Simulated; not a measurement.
# S6W2Co2, PBE: a self-consistent calculation at fixed positions

Program: an electronic-structure code (development build), plane waves with its own PAW datasets. The cell is a known structure type with other elements put in, then strained and with its atoms displaced. It was generated, and needn't be a real material.

## Input

Lengths are in Å, energies in eV and positions fractional. Keys for the starting density, mixing and convergence are left out.

```yaml
crystal:
  lattice:
    - [2.848017, -5.499903, 0.030284]
    - [-0.008466, 3.518953, -5.039758]
    - [6.652817, -0.013554, 0.001848]
  atoms:
    - { symbol: S, position: [0.760235, 0.774645, 0.729307] }
    - { symbol: S, position: [0.460916, 0.03435, 0.737852] }
    - { symbol: S, position: [0.254787, 0.443671, 0.740085] }
    - { symbol: S, position: [0.151192, 0.19219, 0.245229] }
    - { symbol: S, position: [0.535241, 0.001643, 0.277767] }
    - { symbol: S, position: [0.753543, 0.531376, 0.313394] }
    - { symbol: W, position: [0.631742, 0.836549, 0.486496] }
    - { symbol: W, position: [0.2916, 0.13421, 0.58628] }
    - { symbol: Co, position: [0.287194, 0.657881, 0.049729] }
    - { symbol: Co, position: [0.766499, 0.417537, 0.924976] }
kpoints:
  mp_grid: { grid: [4, 4, 3], shift: [0.0, 0.0, 0.0] }
magnetization:
  spin_polarized: false
scf:
  occupations: { method: tetrahedron }
  lower_state_search: "off"
hamiltonian:
  pseudopotentials: { kind: paw }
  xc: pbe
basis:
  ecutwfc: 420
```

## Result

- Free energy: -36430.7755 eV per cell, -3643.0775 eV per atom (its zero depends on the PAW datasets)
- Valence electrons: 98
- k-points at the start of the run: 26
- Spin: not polarised

Electrons near each atom are the smooth valence density's integral over a sphere (radii in Å: S 1.32, W 1.40, Co 1.39). The spheres may overlap, only waves up to 11 Å⁻¹ are summed, and the values aren't ionic charges.

| Atom | Electrons |
|---|---|
| S 1 | 5.63 |
| S 2 | 5.98 |
| S 3 | 5.83 |
| S 4 | 5.26 |
| S 5 | 5.64 |
| S 6 | 5.46 |
| W 7 | 13.23 |
| W 8 | 13.05 |
| Co 9 | 16.30 |
| Co 10 | 16.04 |

Long-wave Fourier components of the smooth valence density, as its integral over the cell times exp(-iG·r), in electrons:

| h k l | d, Å | Re | Im |
|---|---|---|---|
| 0 0 1 | 5.616 | 3.50 | 7.46 |
| 1 -1 0 | 5.122 | -7.20 | 0.30 |
| 1 0 1 | 5.076 | 6.22 | -3.47 |
| 0 1 0 | 5.021 | -5.97 | 4.84 |
| 1 -1 1 | 4.514 | -14.9 | 1.49 |
| 0 1 1 | 4.491 | -22.4 | 0.99 |
| 1 0 0 | 4.488 | -16.8 | -1.35 |
| 1 -1 -1 | 3.323 | -30.2 | -3.76 |
| 1 0 2 | 3.308 | -32.5 | 3.27 |
| 0 1 -1 | 3.276 | -31.5 | 3.68 |
| 2 -1 1 | 3.097 | 31.0 | -1.39 |
| 1 -2 0 | 3.073 | 32.1 | 7.83 |
| 1 1 1 | 3.045 | 31.1 | -7.09 |
| 0 1 2 | 2.853 | -2.63 | -0.03 |

This state isn't known to be the ground state.
